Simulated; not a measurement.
# K2Sb2Sn2, PBE: a self-consistent calculation at fixed positions

Program: an electronic-structure code (development build), plane waves with its own PAW datasets. The cell is a known structure type with other elements put in, then strained and with its atoms displaced. It was generated, and needn't be a real material.

## Input

Lengths are in Å, energies in eV and positions fractional. Keys for the starting density, mixing and convergence are left out.

```yaml
crystal:
  lattice:
    - [4.314218, 0.028709, -0.027398]
    - [-2.132246, 3.731882, -0.003588]
    - [-0.085769, -0.062487, 13.374523]
  atoms:
    - { symbol: K, position: [0.299994, 0.67313, 0.998666] }
    - { symbol: K, position: [0.692688, 0.359259, 0.510057] }
    - { symbol: Sb, position: [0.378692, 0.686558, 0.670546] }
    - { symbol: Sb, position: [0.684964, 0.345078, 0.183793] }
    - { symbol: Sn, position: [0.980979, 0.947206, 0.268134] }
    - { symbol: Sn, position: [0.982459, 0.963208, 0.780199] }
kpoints:
  mp_grid: { grid: [5, 5, 2], shift: [0.5, 0.0, 0.0] }
magnetization:
  spin_polarized: false
scf:
  occupations: { method: fermi_dirac, width: 0.046 }
  lower_state_search: "off"
hamiltonian:
  pseudopotentials: { kind: paw }
  xc: pbe
basis:
  ecutwfc: 420
```

## Result

- Free energy: -28093.8439 eV per cell, -4682.3073 eV per atom (its zero depends on the PAW datasets)
- Energy extrapolated to zero smearing: -28093.8429 eV per cell
- Valence electrons: 76
- k-points at the start of the run: 26
- Spin: not polarised

Electrons near each atom are the smooth valence density's integral over a sphere (radii in Å: K 1.40, Sb 1.40, Sn 1.40). The spheres may overlap, only waves up to 11 Å⁻¹ are summed, and the values aren't ionic charges.

| Atom | Electrons |
|---|---|
| K 1 | 7.83 |
| K 2 | 7.86 |
| Sb 3 | 13.21 |
| Sb 4 | 13.31 |
| Sn 5 | 12.37 |
| Sn 6 | 12.23 |

Long-wave Fourier components of the smooth valence density, as its integral over the cell times exp(-iG·r), in electrons:

| h k l | d, Å | Re | Im |
|---|---|---|---|
| 0 0 1 | 13.373 | -0.06 | -0.07 |
| 0 0 2 | 6.687 | -24.2 | -14.5 |
| 0 0 3 | 4.458 | -1.42 | 5.20 |
| 1 0 0 | 3.760 | 3.51 | 4.46 |
| 0 1 0 | 3.746 | 2.04 | 6.92 |
| 1 -1 0 | 3.717 | 2.53 | -3.16 |
| 1 0 -1 | 3.634 | -11.9 | -0.63 |
| 0 1 -1 | 3.616 | 16.2 | 0.06 |
| 1 0 1 | 3.605 | 17.5 | -6.72 |
| 0 1 1 | 3.599 | -13.6 | 3.35 |
| 1 -1 -1 | 3.587 | 15.9 | -0.54 |
| 1 -1 1 | 3.575 | -17.7 | 2.67 |
| 0 0 4 | 3.343 | 20.0 | 7.02 |
| 1 0 -2 | 3.299 | -15.0 | -18.6 |

This state isn't known to be the ground state.
